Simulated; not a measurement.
# Pd3BTb, PBE: a self-consistent calculation at fixed positions

Program: an electronic-structure code (development build), plane waves with its own PAW datasets. The cell is a known structure type with other elements put in, then strained and with its atoms displaced. It was generated, and needn't be a real material.

## Input

Lengths are in Å, energies in eV and positions fractional. Keys for the starting density, mixing and convergence are left out.

```yaml
crystal:
  lattice:
    - [4.36741, 0.012088, -0.195193]
    - [0.012088, 4.33829, -0.06905]
    - [-0.195193, -0.06905, 4.196071]
  atoms:
    - { symbol: Pd, position: [0.016219, 0.509994, 0.504691] }
    - { symbol: Pd, position: [0.517598, 0.994972, 0.499251] }
    - { symbol: Pd, position: [0.491079, 0.473556, 0.001242] }
    - { symbol: B, position: [0.515259, 0.498452, 0.475365] }
    - { symbol: Tb, position: [0.997736, 0.996398, 0.993452] }
kpoints:
  mp_grid: { grid: [4, 4, 4], shift: [0.5, 0.0, 0.5] }
magnetization:
  spin_polarized: true
scf:
  occupations: { method: gaussian, width: 0.0159 }
hamiltonian:
  pseudopotentials: { kind: paw }
  xc: pbe
basis:
  ecutwfc: 420
```

## Result

- Free energy: -31020.9978 eV per cell, -6204.1996 eV per atom (its zero depends on the PAW datasets)
- Energy extrapolated to zero smearing: -31020.9975 eV per cell
- Valence electrons: 76
- k-points at the start of the run: 32
- Spin: collinear
- Total spin moment of the cell: about 5.8 μB

Electrons near each atom are the smooth valence density's integral over a sphere (radii in Å: Pd 1.40, B 1.15, Tb 1.40). The spheres may overlap, only waves up to 11 Å⁻¹ are summed, and the values aren't ionic charges. The spin moments are the program's own, from other spheres that don't overlap.

| Atom | Electrons | Spin moment, μB |
|---|---|---|
| Pd 1 | 17.45 | -0.01 |
| Pd 2 | 17.47 | 0.00 |
| Pd 3 | 17.54 | 0.00 |
| B 4 | 3.13 | 0.00 |
| Tb 5 | 16.76 | 5.78 |

Long-wave Fourier components of the smooth valence density, as its integral over the cell times exp(-iG·r), in electrons:

| h k l | d, Å | Re | Im |
|---|---|---|---|
| 1 0 0 | 4.354 | -2.03 | -0.28 |
| 0 1 0 | 4.337 | -1.85 | -0.72 |
| 0 0 1 | 4.182 | -2.02 | 0.52 |
| 1 0 -1 | 3.163 | 1.23 | -2.01 |
| 1 1 0 | 3.078 | 1.11 | 5.83 |
| 1 -1 0 | 3.067 | 1.27 | 0.60 |
| 0 1 -1 | 3.059 | 1.39 | -3.22 |
| 0 1 1 | 2.963 | 1.22 | -2.35 |
| 1 0 1 | 2.888 | 1.15 | 0.46 |
| 1 1 -1 | 2.588 | 39.3 | 0.32 |
| 1 -1 -1 | 2.524 | 38.6 | -2.78 |
| 1 -1 1 | 2.426 | 37.0 | -2.83 |
| 1 1 1 | 2.382 | 36.0 | 0.13 |
| 2 0 0 | 2.177 | 33.6 | -2.46 |

This state isn't known to be the ground state. An open f shell has many self-consistent states, and a run often ends in a higher one.
